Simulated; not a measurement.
# Co5Dy, PBE: a self-consistent calculation at fixed positions

Program: an electronic-structure code (development build), plane waves with its own PAW datasets. The cell is a slab in vacuum. It was generated, and needn't be a real material.

## Input

Lengths are in Å, energies in eV and positions fractional. Keys for the starting density, mixing and convergence are left out.

```yaml
crystal:
  lattice:
    - [3.973145, 0.0, 0.0]
    - [-0.004888, 4.836413, 0.0]
    - [0.0, 0.0, 16.97549]
  atoms:
    - { symbol: Co, position: [0.510201, 0.324996, 0.163646] }
    - { symbol: Co, position: [0.516886, 0.820795, 0.160469] }
    - { symbol: Co, position: [0.497939, 0.581508, 0.040872] }
    - { symbol: Co, position: [0.01046, 0.571194, 0.122428] }
    - { symbol: Co, position: [0.013799, 0.087802, 0.205769] }
    - { symbol: Dy, position: [0.007459, 0.092981, 0.041743] }
kpoints:
  mp_grid: { grid: [5, 4, 1], shift: [0.0, 0.0, 0.0] }
magnetization:
  spin_polarized: true
scf:
  occupations: { method: fermi_dirac }
hamiltonian:
  pseudopotentials: { kind: paw }
  xc: pbe
basis:
  ecutwfc: 420
```

## Result

- Free energy: -36232.2803 eV per cell, -6038.7134 eV per atom (its zero depends on the PAW datasets)
- Energy extrapolated to zero smearing: -36232.0819 eV per cell
- Valence electrons: 105
- k-points at the start of the run: 11
- Spin: collinear
- Total spin moment of the cell: about 12.7 μB

Electrons near each atom are the smooth valence density's integral over a sphere (radii in Å: Co 1.39, Dy 1.40). The spheres may overlap, only waves up to 11 Å⁻¹ are summed, and the values aren't ionic charges. The spin moments are the program's own, from other spheres that don't overlap.

| Atom | Electrons | Spin moment, μB |
|---|---|---|
| Co 1 | 16.78 | 1.71 |
| Co 2 | 16.74 | 1.73 |
| Co 3 | 16.53 | 1.61 |
| Co 4 | 16.87 | 1.52 |
| Co 5 | 16.39 | 1.91 |
| Dy 6 | 17.86 | 4.55 |

Long-wave Fourier components of the smooth valence density, as its integral over the cell times exp(-iG·r), in electrons:

| h k l | d, Å | Re | Im |
|---|---|---|---|
| 0 0 1 | 16.976 | 69.5 | -65.9 |
| 0 0 2 | 8.488 | 2.31 | -71.3 |
| 0 0 3 | 5.659 | -29.5 | -26.9 |
| 0 1 0 | 4.836 | -0.85 | -2.70 |
| 0 1 1 | 4.651 | -9.37 | -1.24 |
| 0 1 -1 | 4.651 | -2.51 | 3.95 |
| 0 0 4 | 4.244 | -10.3 | 9.22 |
| 0 1 2 | 4.202 | -8.57 | 12.2 |
| 0 1 -2 | 4.202 | -12.2 | -0.53 |
| 1 0 0 | 3.973 | 0.64 | -0.63 |
| 1 0 1 | 3.869 | -0.16 | -0.18 |
| 1 0 -1 | 3.869 | -0.16 | -1.00 |
| 0 1 3 | 3.676 | 8.71 | 17.1 |
| 0 1 -3 | 3.676 | -9.31 | -15.9 |

This state isn't known to be the ground state. An open f shell has many self-consistent states, and a run often ends in a higher one.
